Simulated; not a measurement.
# Cd2Ni6N2, PBE: a self-consistent calculation at fixed positions

Program: an electronic-structure code (development build), plane waves with its own PAW datasets. The cell is strained, with displaced atoms. It was generated, and needn't be a real material.

## Input

Lengths are in Å, energies in eV and positions fractional. Keys for the starting density, mixing and convergence are left out.

```yaml
crystal:
  lattice:
    - [7.844739, -0.083289, 0.017432]
    - [-0.041645, 3.874303, 0.003318]
    - [0.008716, 0.003318, 3.84516]
  atoms:
    - { symbol: Cd, position: [0.995026, 0.010157, 0.007981] }
    - { symbol: Cd, position: [0.493072, 0.986218, 0.020351] }
    - { symbol: Ni, position: [0.004663, 0.474978, 0.508057] }
    - { symbol: Ni, position: [0.491318, 0.509726, 0.498916] }
    - { symbol: Ni, position: [0.256527, 0.003049, 0.507977] }
    - { symbol: Ni, position: [0.737973, 0.985503, 0.492456] }
    - { symbol: Ni, position: [0.257369, 0.528111, 0.986106] }
    - { symbol: Ni, position: [0.742926, 0.491118, 0.995655] }
    - { symbol: "N", position: [0.256238, 0.510959, 0.495924] }
    - { symbol: "N", position: [0.754185, 0.503029, 0.515846] }
kpoints:
  mp_grid: { grid: [3, 5, 5], shift: [0.5, 0.0, 0.0] }
magnetization:
  spin_polarized: false
scf:
  occupations: { method: fermi_dirac }
  lower_state_search: "off"
hamiltonian:
  pseudopotentials: { kind: paw }
  xc: pbe
basis:
  ecutwfc: 420
```

## Result

- Free energy: -52315.5463 eV per cell, -5231.5546 eV per atom (its zero depends on the PAW datasets)
- Energy extrapolated to zero smearing: -52315.4310 eV per cell
- Valence electrons: 158
- k-points at the start of the run: 38
- Spin: not polarised

Electrons near each atom are the smooth valence density's integral over a sphere (radii in Å: Cd 1.40, Ni 1.38, N 1.02). The spheres may overlap, only waves up to 11 Å⁻¹ are summed, and the values aren't ionic charges.

| Atom | Electrons |
|---|---|
| Cd 1 | 18.90 |
| Cd 2 | 19.02 |
| Ni 3 | 17.90 |
| Ni 4 | 18.11 |
| Ni 5 | 18.08 |
| Ni 6 | 18.02 |
| Ni 7 | 18.13 |
| Ni 8 | 18.07 |
| N 9 | 5.05 |
| N 10 | 4.98 |

Long-wave Fourier components of the smooth valence density, as its integral over the cell times exp(-iG·r), in electrons:

| h k l | d, Å | Re | Im |
|---|---|---|---|
| 1 0 0 | 7.843 | -3.60 | -1.70 |
| 2 0 0 | 3.922 | -6.63 | 2.63 |
| 0 1 0 | 3.874 | -6.47 | 2.15 |
| 0 0 1 | 3.845 | -6.94 | -0.04 |
| 1 -1 0 | 3.503 | -2.20 | 6.31 |
| 1 0 1 | 3.459 | 2.31 | 3.06 |
| 1 0 -1 | 3.446 | -1.26 | -0.80 |
| 1 1 0 | 3.444 | 1.83 | -4.82 |
| 2 -1 0 | 2.786 | 5.79 | 3.64 |
| 2 0 1 | 2.752 | 5.09 | -1.69 |
| 2 0 -1 | 2.739 | 5.05 | 5.16 |
| 0 1 1 | 2.731 | 5.23 | -2.60 |
| 2 1 0 | 2.727 | 4.85 | -3.84 |
| 0 1 -1 | 2.727 | 5.02 | 6.32 |

This state isn't known to be the ground state.
